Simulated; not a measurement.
# ReSe2Li, HSE06: a self-consistent calculation at fixed positions

Program: an electronic-structure code (development build), plane waves with its own PAW datasets. The cell is a known structure type with other elements put in, at an estimated volume. It was generated, and needn't be a real material.

## Input

Lengths are in Å, energies in eV and positions fractional. Keys for the starting density, mixing and convergence are left out.

```yaml
crystal:
  lattice:
    - [1.853821, 3.210908, 0.0]
    - [-1.853821, 3.210908, 0.0]
    - [0.0, 0.0, 6.458334]
  atoms:
    - { symbol: Re, position: [0.0, 0.0, 0.0], spin: 2.0 }
    - { symbol: Se, position: [0.3333, 0.3334, 0.2247] }
    - { symbol: Se, position: [0.6667, 0.6666, 0.7753] }
    - { symbol: Li, position: [0.0, 0.0, 0.5] }
kpoints:
  mp_grid: { grid: [3, 3, 2], shift: [0, 0, 0] }
magnetization:
  spin_polarized: true
scf:
  occupations: { method: fermi_dirac }
hamiltonian:
  pseudopotentials: { kind: paw }
  xc: hse06
basis:
  ecutwfc: 420
```

## Result

The hybrid ran on the mesh above. Its free energy and density were then corrected to a 6×6×3 mesh, by adding the change that a PBE run showed between the two meshes.

- Free energy: -22016.6706 eV per cell, -5504.1677 eV per atom (its zero depends on the PAW datasets)
- Valence electrons: 50
- k-points at the start of the run: 8
- Spin: collinear
- Total spin moment of the cell: about 2.1 μB

Electrons near each atom are the smooth valence density's integral over a sphere (radii in Å: Re 1.40, Se 1.40, Li 1.40). The spheres may overlap, only waves up to 11 Å⁻¹ are summed, and the values aren't ionic charges. The spin moments are the program's own, from other spheres that don't overlap.

| Atom | Electrons | Spin moment, μB |
|---|---|---|
| Re 1 | 13.54 | 1.54 |
| Se 2 | 15.21 | 0.03 |
| Se 3 | 15.21 | 0.03 |
| Li 4 | 2.55 | 0.00 |

Long-wave Fourier components of the smooth valence density, as its integral over the cell times exp(-iG·r), in electrons:

| h k l | d, Å | Re | Im |
|---|---|---|---|
| 0 0 1 | 6.458 | 15.0 | 0.00 |
| 0 0 2 | 3.229 | -11.0 | 0.00 |
| 0 1 0 | 3.211 | -0.70 | 0.00 |
| 1 1 0 | 3.211 | -0.69 | 0.00 |
| 1 0 0 | 3.211 | -0.69 | 0.00 |
| 0 1 1 | 2.875 | -13.7 | 0.00 |
| 0 1 -1 | 2.875 | 22.5 | 0.00 |
| 1 1 1 | 2.875 | 22.5 | 0.00 |
| 1 1 -1 | 2.875 | -13.7 | 0.00 |
| 1 0 1 | 2.875 | -13.7 | 0.00 |
| 1 0 -1 | 2.875 | 22.5 | 0.00 |
| 0 1 2 | 2.277 | 10.9 | 0.00 |
| 0 1 -2 | 2.277 | 20.2 | 0.00 |
| 1 1 2 | 2.277 | 20.2 | 0.00 |

This state isn't known to be the ground state.
